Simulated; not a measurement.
# K4I3Br, PBE: a self-consistent calculation at fixed positions

Program: an electronic-structure code (development build), plane waves with its own PAW datasets. The cell is a known structure type with other elements put in, at an estimated volume. It was generated, and needn't be a real material.

## Input

Lengths are in Å, energies in eV and positions fractional. Keys for the starting density, mixing and convergence are left out.

```yaml
crystal:
  lattice:
    - [7.116531, 0.0, 0.0]
    - [0.0, 7.116531, 0.0]
    - [0.0, 0.0, 7.116531]
  atoms:
    - { symbol: K, position: [0.0, 0.0, 0.0] }
    - { symbol: K, position: [0.5, 0.5, 0.0] }
    - { symbol: K, position: [0.5, 0.0, 0.5] }
    - { symbol: K, position: [0.0, 0.5, 0.5] }
    - { symbol: I, position: [0.0, 0.5, 0.0] }
    - { symbol: I, position: [0.0, 0.0, 0.5] }
    - { symbol: I, position: [0.5, 0.0, 0.0] }
    - { symbol: Br, position: [0.5, 0.5, 0.5] }
kpoints:
  mp_grid: { grid: [3, 3, 3], shift: [0.0, 0.0, 0.0] }
magnetization:
  spin_polarized: false
scf:
  occupations: { method: fermi_dirac, width: 0.0511 }
  lower_state_search: "off"
hamiltonian:
  pseudopotentials: { kind: paw }
  xc: pbe
basis:
  ecutwfc: 420
```

## Result

- Free energy: -31485.5048 eV per cell, -3935.6881 eV per atom (its zero depends on the PAW datasets)
- Energy extrapolated to zero smearing: -31485.5048 eV per cell
- Valence electrons: 94
- k-points at the start of the run: 4
- Spin: not polarised

Electrons near each atom are the smooth valence density's integral over a sphere (radii in Å: K 1.40, I 1.40, Br 1.40). The spheres may overlap, only waves up to 11 Å⁻¹ are summed, and the values aren't ionic charges.

| Atom | Electrons |
|---|---|
| K 1 | 7.82 |
| K 2 | 7.80 |
| K 3 | 7.80 |
| K 4 | 7.80 |
| I 5 | 15.13 |
| I 6 | 15.13 |
| I 7 | 15.13 |
| Br 8 | 6.06 |

Long-wave Fourier components of the smooth valence density, as its integral over the cell times exp(-iG·r), in electrons:

| h k l | d, Å | Re | Im |
|---|---|---|---|
| 0 0 1 | 7.117 | 9.26 | 0.00 |
| 0 1 0 | 7.117 | 9.26 | 0.00 |
| 1 0 0 | 7.117 | 9.26 | 0.00 |
| 0 1 1 | 5.032 | -8.67 | 0.00 |
| 0 1 -1 | 5.032 | -8.67 | 0.00 |
| 1 0 1 | 5.032 | -8.67 | 0.00 |
| 1 0 -1 | 5.032 | -8.67 | 0.00 |
| 1 1 0 | 5.032 | -8.67 | 0.00 |
| 1 -1 0 | 5.032 | -8.67 | 0.00 |
| 1 1 1 | 4.109 | -17.4 | 0.00 |
| 1 1 -1 | 4.109 | -17.4 | 0.00 |
| 1 -1 1 | 4.109 | -17.4 | 0.00 |
| 1 -1 -1 | 4.109 | -17.4 | 0.00 |
| 0 0 2 | 3.558 | 61.7 | 0.00 |

This state isn't known to be the ground state.
